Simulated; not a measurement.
# Zn2Th4, a composed functional: a self-consistent calculation at fixed positions

Program: an electronic-structure code (development build), plane waves with its own PAW datasets. The cell is strained, with displaced atoms. It was generated, and needn't be a real material.

## Input

Lengths are in Å, energies in eV and positions fractional. Keys for the starting density, mixing and convergence are left out.

```yaml
crystal:
  lattice:
    - [-0.094078, 0.102226, 5.867516]
    - [3.753102, -3.70234, 2.801674]
    - [3.974985, 3.830145, -2.928276]
  atoms:
    - { symbol: Zn, position: [0.253908, 0.004281, 0.000847] }
    - { symbol: Zn, position: [0.74764, 0.992054, 0.997618] }
    - { symbol: Th, position: [0.658412, 0.502586, 0.820911] }
    - { symbol: Th, position: [0.152651, 0.16964, 0.49963] }
    - { symbol: Th, position: [0.353145, 0.503098, 0.190171] }
    - { symbol: Th, position: [0.833617, 0.814138, 0.497116] }
kpoints:
  mp_grid: { grid: [4, 4, 3], shift: [0.5, 0.5, 0.0] }
magnetization:
  spin_polarized: false
scf:
  occupations: { method: cold, width: 0.1583 }
  lower_state_search: "off"
hamiltonian:
  pseudopotentials: { kind: paw }
  xc: { exchange: pbe, correlation: none }
basis:
  ecutwfc: 420
```

## Result

- Free energy: -58881.9784 eV per cell, -9813.6631 eV per atom (its zero depends on the PAW datasets)
- Energy extrapolated to zero smearing: -58881.9800 eV per cell
- Valence electrons: 72
- k-points at the start of the run: 24
- Spin: not polarised

Electrons near each atom are the smooth valence density's integral over a sphere (radii in Å: Zn 1.40, Th 1.40). The spheres may overlap, only waves up to 11 Å⁻¹ are summed, and the values aren't ionic charges.

| Atom | Electrons |
|---|---|
| Zn 1 | 11.33 |
| Zn 2 | 11.33 |
| Th 3 | 8.56 |
| Th 4 | 8.55 |
| Th 5 | 8.56 |
| Th 6 | 8.56 |

Long-wave Fourier components of the smooth valence density, as the integral over the cell of the density times exp(-iG·r), in electrons:

| h k l | d, Å | Re | Im |
|---|---|---|---|
| 0 0 1 | 5.522 | 11.3 | -0.30 |
| 0 1 0 | 5.336 | 12.0 | 0.91 |
| 1 0 -1 | 4.746 | -0.56 | -0.29 |
| 1 0 0 | 4.732 | -0.92 | 0.66 |
| 1 1 0 | 4.596 | -0.39 | -1.17 |
| 1 1 -1 | 4.569 | -1.08 | 0.76 |
| 0 1 1 | 3.861 | 9.56 | 0.25 |
| 0 1 -1 | 3.814 | 9.44 | -0.17 |
| 1 0 -2 | 3.019 | 11.7 | 0.34 |
| 1 0 1 | 3.008 | -11.8 | 0.31 |
| 1 -1 -1 | 3.000 | -10.8 | 0.06 |
| 1 -1 0 | 2.985 | 11.9 | -0.14 |
| 1 1 1 | 2.983 | 9.88 | -0.24 |
| 1 1 -2 | 2.961 | -11.4 | -0.38 |

This state isn't known to be the ground state.
